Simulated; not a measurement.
# Ge2Cu2Yb, r2SCAN with spin-orbit coupling: a self-consistent calculation at fixed positions

Program: an electronic-structure code (development build), plane waves with its own PAW datasets. The cell is a known structure type with other elements put in, at an estimated volume. It was generated, and needn't be a real material.

## Input

Lengths are in Å, energies in eV and positions fractional. Keys for the starting density, mixing and convergence are left out.

```yaml
crystal:
  lattice:
    - [0.0, 4.15627, 0.0]
    - [4.15627, 0.0, 0.0]
    - [2.078135, 2.078135, -4.827226]
  atoms:
    - { symbol: Ge, position: [0.375, 0.375, 0.25] }
    - { symbol: Ge, position: [0.625, 0.625, 0.75] }
    - { symbol: Cu, position: [0.75, 0.25, 0.5], spin: 1, spin_axis: [0.36771, 0.36771, -0.85415] }
    - { symbol: Cu, position: [0.25, 0.75, 0.5], spin: 1, spin_axis: [0.36771, 0.36771, -0.85415] }
    - { symbol: Yb, position: [0.0, 0.0, 0.0], spin: 1, spin_axis: [0.36771, 0.36771, -0.85415] }
kpoints:
  mp_grid: { grid: [5, 5, 4], shift: [0.0, 0.0, 0.5] }
magnetization:
  noncollinear: true
  spin_orbit: true
scf:
  occupations: { method: fermi_dirac, width: 0.0171 }
hamiltonian:
  pseudopotentials: { kind: paw_fr }
  xc: r2scan
basis:
  ecutwfc: 500
```

## Result

- Free energy: -35643.6699 eV per cell, -7128.7340 eV per atom (its zero depends on the PAW datasets)
- Energy extrapolated to zero smearing: -35643.6681 eV per cell
- Valence electrons: 90
- k-points at the start of the run: 30
- Spin: spinor wavefunctions, with every site's spin moment under 0.01 μB

Electrons near each atom are the smooth valence density's integral over a sphere (radii in Å: Ge 1.40, Cu 1.40, Yb 1.40). The spheres may overlap, only waves up to 11 Å⁻¹ are summed, and the values aren't ionic charges.

| Atom | Electrons |
|---|---|
| Ge 1 | 13.32 |
| Ge 2 | 13.32 |
| Cu 3 | 18.86 |
| Cu 4 | 18.86 |
| Yb 5 | 22.10 |

Long-wave Fourier components of the smooth valence density, as its integral over the cell times exp(-iG·r), in electrons:

| h k l | d, Å | Re | Im |
|---|---|---|---|
| 0 0 1 | 4.827 | -13.8 | 0.00 |
| 0 1 0 | 3.817 | 3.05 | 0.00 |
| 0 1 1 | 3.817 | 3.04 | 0.00 |
| 1 0 0 | 3.817 | 3.05 | 0.00 |
| 1 0 1 | 3.817 | 3.04 | 0.00 |
| 1 1 1 | 2.939 | 6.43 | 0.00 |
| 1 -1 0 | 2.939 | 6.42 | 0.00 |
| 0 1 2 | 2.545 | 27.1 | 0.00 |
| 0 1 -1 | 2.545 | 27.1 | 0.00 |
| 1 0 2 | 2.545 | 27.1 | 0.00 |
| 1 0 -1 | 2.545 | 27.1 | 0.00 |
| 1 1 0 | 2.510 | 41.1 | 0.00 |
| 1 1 2 | 2.510 | 41.2 | 0.00 |
| 1 -1 1 | 2.510 | 41.1 | 0.00 |

This state isn't known to be the ground state.
